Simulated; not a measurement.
# P2Co2Nb8, r2SCAN: a self-consistent calculation at fixed positions

Program: an electronic-structure code (development build), plane waves with its own PAW datasets. The cell is strained, with displaced atoms. It was generated, and needn't be a real material.

## Input

Lengths are in Å, energies in eV and positions fractional. Keys for the starting density, mixing and convergence are left out.

```yaml
crystal:
  lattice:
    - [6.143268, 0.021345, -0.032559]
    - [0.021345, 6.195402, 0.023639]
    - [-0.026588, 0.019304, 5.05499]
  atoms:
    - { symbol: P, position: [0.505907, 0.496404, 0.238051] }
    - { symbol: P, position: [0.503148, 0.491878, 0.754256] }
    - { symbol: Co, position: [0.986016, 0.990167, 0.241815] }
    - { symbol: Co, position: [0.974052, 0.005665, 0.791847] }
    - { symbol: Nb, position: [0.169476, 0.660272, 0.983477] }
    - { symbol: Nb, position: [0.343327, 0.17804, 0.990528] }
    - { symbol: Nb, position: [0.820773, 0.307656, 0.007628] }
    - { symbol: Nb, position: [0.659026, 0.83115, 0.991012] }
    - { symbol: Nb, position: [0.159414, 0.338911, 0.477632] }
    - { symbol: Nb, position: [0.321349, 0.834325, 0.492343] }
    - { symbol: Nb, position: [0.851473, 0.672158, 0.496621] }
    - { symbol: Nb, position: [0.659582, 0.170252, 0.502589] }
kpoints:
  mp_grid: { grid: [3, 3, 4], shift: [0.5, 0.5, 0.0] }
magnetization:
  spin_polarized: false
scf:
  occupations: { method: fermi_dirac }
  lower_state_search: "off"
hamiltonian:
  pseudopotentials: { kind: paw }
  xc: r2scan
basis:
  ecutwfc: 500
```

## Result

- Free energy: -48294.8554 eV per cell, -4024.5713 eV per atom (its zero depends on the PAW datasets)
- Energy extrapolated to zero smearing: -48294.6906 eV per cell
- Valence electrons: 148
- k-points at the start of the run: 19
- Spin: not polarised

Electrons near each atom are the smooth valence density's integral over a sphere (radii in Å: P 1.39, Co 1.39, Nb 1.40). The spheres may overlap, only waves up to 11 Å⁻¹ are summed, and the values aren't ionic charges.

| Atom | Electrons |
|---|---|
| P 1 | 5.21 |
| P 2 | 5.22 |
| Co 3 | 17.31 |
| Co 4 | 17.34 |
| Nb 5 | 11.37 |
| Nb 6 | 11.42 |
| Nb 7 | 11.55 |
| Nb 8 | 11.45 |
| Nb 9 | 11.31 |
| Nb 10 | 11.30 |
| Nb 11 | 11.37 |
| Nb 12 | 11.43 |

Long-wave Fourier components of the smooth valence density, as its integral over the cell times exp(-iG·r), in electrons:

| h k l | d, Å | Re | Im |
|---|---|---|---|
| 0 1 0 | 6.195 | 23.9 | -0.95 |
| 1 0 0 | 6.143 | 23.3 | 3.48 |
| 0 0 1 | 5.055 | 5.14 | -0.71 |
| 1 1 0 | 4.377 | 18.6 | 8.02 |
| 1 -1 0 | 4.347 | 14.9 | 2.98 |
| 0 1 1 | 3.931 | 4.48 | -1.12 |
| 1 0 -1 | 3.924 | 2.22 | 3.38 |
| 0 1 -1 | 3.902 | 4.59 | -1.67 |
| 1 0 1 | 3.883 | 0.00 | 0.22 |
| 1 -1 -1 | 3.317 | 6.66 | 4.07 |
| 1 1 -1 | 3.312 | 6.38 | 0.85 |
| 1 1 1 | 3.305 | 4.12 | 0.73 |
| 1 -1 1 | 3.275 | 3.84 | 2.12 |
| 0 2 0 | 3.098 | -1.28 | 0.43 |

This state isn't known to be the ground state.
